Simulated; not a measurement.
# Pd2YbSi2, a composed functional: a self-consistent calculation at fixed positions

Program: an electronic-structure code (development build), plane waves with its own PAW datasets. The cell is strained, with displaced atoms. It was generated, and needn't be a real material.

## Input

Lengths are in Å, energies in eV and positions fractional. Keys for the starting density, mixing and convergence are left out.

```yaml
crystal:
  lattice:
    - [0.023532, 4.102321, 0.01699]
    - [4.006566, 0.023532, -0.048793]
    - [2.073827, 2.04246, -4.962485]
  atoms:
    - { symbol: Pd, position: [0.721196, 0.219194, 0.509406] }
    - { symbol: Pd, position: [0.243895, 0.709093, 0.522844] }
    - { symbol: Yb, position: [0.968524, 0.905007, 0.070275] }
    - { symbol: Si, position: [0.364796, 0.383118, 0.272381] }
    - { symbol: Si, position: [0.585196, 0.681353, 0.703676] }
kpoints:
  mp_grid: { grid: [3, 3, 2], shift: [0, 0, 0] }
magnetization:
  spin_polarized: false
scf:
  occupations: { method: fermi_dirac, width: 0.012 }
hamiltonian:
  pseudopotentials: { kind: paw }
  xc: { preset: r2scan0, exx: 0.386 }
basis:
  ecutwfc: 500
```

## Result

The hybrid ran on the mesh above. Its free energy and density were then corrected to a 5×5×4 mesh, by adding the change that an r2SCAN run showed between the two meshes.

- Free energy: -29044.6898 eV per cell, -5808.9380 eV per atom (its zero depends on the PAW datasets)
- Valence electrons: 68
- k-points at the start of the run: 10
- Spin: not polarised

Electrons near each atom are the smooth valence density's integral over a sphere (radii in Å: Pd 1.40, Yb 1.40, Si 1.40). The spheres may overlap, only waves up to 11 Å⁻¹ are summed, and the values aren't ionic charges.

| Atom | Electrons |
|---|---|
| Pd 1 | 18.09 |
| Pd 2 | 18.08 |
| Yb 3 | 22.22 |
| Si 4 | 3.91 |
| Si 5 | 4.86 |

Long-wave Fourier components of the smooth valence density, as its integral over the cell times exp(-iG·r), in electrons:

| h k l | d, Å | Re | Im |
|---|---|---|---|
| 0 0 1 | 4.945 | -12.8 | -5.77 |
| 1 0 0 | 3.800 | 13.6 | 2.99 |
| 1 0 1 | 3.778 | 19.6 | -4.85 |
| 0 1 1 | 3.744 | 15.7 | 3.15 |
| 0 1 0 | 3.682 | 12.4 | 10.6 |
| 1 1 1 | 2.883 | -4.95 | 0.38 |
| 1 -1 0 | 2.849 | -5.80 | -2.93 |
| 1 0 -1 | 2.580 | 13.6 | 9.16 |
| 0 1 2 | 2.576 | 16.5 | -4.27 |
| 1 0 2 | 2.559 | 9.44 | -8.78 |
| 0 1 -1 | 2.516 | 9.74 | 12.9 |
| 1 1 2 | 2.503 | 33.7 | 1.27 |
| 1 -1 -1 | 2.494 | 34.3 | 0.28 |
| 1 1 0 | 2.478 | 28.6 | 16.9 |

This state isn't known to be the ground state.
